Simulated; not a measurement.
# O6Br2Os2Sr4, PBEsol: a self-consistent calculation at fixed positions

Program: an electronic-structure code (development build), plane waves with its own PAW datasets. The cell is a known structure type with other elements put in, at an estimated volume. It was generated, and needn't be a real material.

## Input

Lengths are in Å, energies in eV and positions fractional. Keys for the starting density, mixing and convergence are left out.

```yaml
crystal:
  lattice:
    - [3.97076374, 0.0, 0.0]
    - [0.0, 3.97076374, 0.0]
    - [0.0, 0.0, 15.30603393]
  atoms:
    - { symbol: O, position: [0.75, 0.25, 0.21771] }
    - { symbol: O, position: [0.25, 0.75, 0.21771] }
    - { symbol: O, position: [0.25, 0.75, 0.78229] }
    - { symbol: O, position: [0.75, 0.25, 0.78229] }
    - { symbol: Br, position: [0.75, 0.75, 0.4158] }
    - { symbol: Br, position: [0.25, 0.25, 0.5842] }
    - { symbol: Os, position: [0.75, 0.75, 0.19566] }
    - { symbol: Os, position: [0.25, 0.25, 0.80434] }
    - { symbol: Sr, position: [0.25, 0.25, 0.3252] }
    - { symbol: Sr, position: [0.75, 0.75, 0.6748] }
    - { symbol: O, position: [0.75, 0.75, 0.0707] }
    - { symbol: O, position: [0.25, 0.25, 0.9293] }
    - { symbol: Sr, position: [0.25, 0.25, 0.091] }
    - { symbol: Sr, position: [0.75, 0.75, 0.909] }
kpoints:
  mp_grid: { grid: [5, 5, 2], shift: [0.5, 0.5, 0.0] }
magnetization:
  spin_polarized: false
scf:
  occupations: { method: fermi_dirac }
  lower_state_search: "off"
hamiltonian:
  pseudopotentials: { kind: paw }
  xc: pbesol
basis:
  ecutwfc: 420
```

## Result

- Free energy: -45318.7586 eV per cell, -3237.0542 eV per atom (its zero depends on the PAW datasets)
- Energy extrapolated to zero smearing: -45318.6599 eV per cell
- Valence electrons: 122
- k-points at the start of the run: 12
- Spin: not polarised

Electrons near each atom are the smooth valence density's integral over a sphere (radii in Å: O 0.95, Br 1.40, Os 1.40, Sr 1.40). The spheres may overlap, only waves up to 11 Å⁻¹ are summed, and the values aren't ionic charges.

| Atom | Electrons |
|---|---|
| O 1 | 5.72 |
| O 2 | 5.72 |
| O 3 | 5.72 |
| O 4 | 5.72 |
| Br 5 | 6.11 |
| Br 6 | 6.11 |
| Os 7 | 15.44 |
| Os 8 | 15.44 |
| Sr 9 | 8.09 |
| Sr 10 | 8.09 |
| O 11 | 5.66 |
| O 12 | 5.66 |
| Sr 13 | 8.08 |
| Sr 14 | 8.08 |

Long-wave Fourier components of the smooth valence density, as its integral over the cell times exp(-iG·r), in electrons:

| h k l | d, Å | Re | Im |
|---|---|---|---|
| 0 0 1 | 15.306 | 21.7 | 0.00 |
| 0 0 2 | 7.653 | -33.3 | 0.00 |
| 0 0 3 | 5.102 | -19.6 | 0.00 |
| 0 1 1 | 3.844 | 12.3 | 0.00 |
| 0 1 -1 | 3.844 | -12.3 | 0.00 |
| 1 0 1 | 3.844 | 12.3 | 0.00 |
| 1 0 -1 | 3.844 | -12.3 | 0.00 |
| 0 0 4 | 3.826 | 0.65 | 0.00 |
| 0 1 2 | 3.525 | 13.1 | 0.00 |
| 0 1 -2 | 3.525 | -13.1 | 0.00 |
| 1 0 2 | 3.525 | 13.1 | 0.00 |
| 1 0 -2 | 3.525 | -13.1 | 0.00 |
| 0 1 3 | 3.134 | -2.61 | 0.00 |
| 0 1 -3 | 3.134 | 2.61 | 0.00 |

This state isn't known to be the ground state.
